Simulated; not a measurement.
# V8, r2SCAN: a self-consistent calculation at fixed positions

Program: an electronic-structure code (development build), plane waves with its own PAW datasets. The cell is disordered. It was generated, and needn't be a real material.

## Input

Lengths are in Å, energies in eV and positions fractional. Keys for the starting density, mixing and convergence are left out.

```yaml
crystal:
  lattice:
    - [4.955229, -0.171197, 0.293989]
    - [0.123656, 5.067978, -0.136733]
    - [0.642455, -0.33957, 5.115801]
  atoms:
    - { symbol: V, position: [0.043098, 0.564283, 0.35422] }
    - { symbol: V, position: [0.68266, 0.850807, 0.247419] }
    - { symbol: V, position: [0.447677, 0.516617, 0.975322] }
    - { symbol: V, position: [0.32016, 0.821653, 0.656119] }
    - { symbol: V, position: [0.232724, 0.001772, 0.151038] }
    - { symbol: V, position: [0.960965, 0.539637, 0.890081] }
    - { symbol: V, position: [0.336024, 0.289406, 0.55604] }
    - { symbol: V, position: [0.821086, 0.1748, 0.590549] }
kpoints:
  mp_grid: { grid: [4, 4, 4], shift: [0.0, 0.0, 0.0] }
magnetization:
  spin_polarized: false
scf:
  occupations: { method: gaussian, width: 0.0728 }
  lower_state_search: "off"
hamiltonian:
  pseudopotentials: { kind: paw }
  xc: r2scan
basis:
  ecutwfc: 500
```

## Result

- Free energy: -23330.4230 eV per cell, -2916.3029 eV per atom (its zero depends on the PAW datasets)
- Energy extrapolated to zero smearing: -23330.4057 eV per cell
- Valence electrons: 104
- k-points at the start of the run: 36
- Spin: not polarised

Electrons near each atom are the smooth valence density's integral over a sphere (radii in Å: V 1.40). The spheres may overlap, only waves up to 11 Å⁻¹ are summed, and the values aren't ionic charges.

| Atom | Electrons |
|---|---|
| V 1 | 12.52 |
| V 2 | 12.40 |
| V 3 | 12.44 |
| V 4 | 12.43 |
| V 5 | 12.21 |
| V 6 | 12.51 |
| V 7 | 12.53 |
| V 8 | 12.25 |

Long-wave Fourier components of the smooth valence density, as its integral over the cell times exp(-iG·r), in electrons:

| h k l | d, Å | Re | Im |
|---|---|---|---|
| 0 0 1 | 5.058 | -6.45 | -1.10 |
| 0 1 0 | 5.051 | -7.09 | 6.36 |
| 1 0 0 | 4.881 | 1.94 | -14.0 |
| 1 0 1 | 3.889 | -0.12 | -2.46 |
| 0 1 -1 | 3.744 | -19.0 | 20.7 |
| 1 1 0 | 3.519 | -7.12 | 0.27 |
| 1 -1 0 | 3.501 | -9.34 | 1.79 |
| 0 1 1 | 3.425 | 0.23 | 2.72 |
| 1 0 -1 | 3.227 | -6.31 | 2.54 |
| 1 -1 1 | 3.182 | 8.14 | -16.3 |
| 1 1 1 | 2.990 | 3.58 | 7.17 |
| 1 1 -1 | 2.796 | -0.41 | -22.3 |
| 1 -1 -1 | 2.649 | 8.98 | 1.69 |
| 0 0 2 | 2.529 | 2.57 | -8.70 |

This state isn't known to be the ground state.
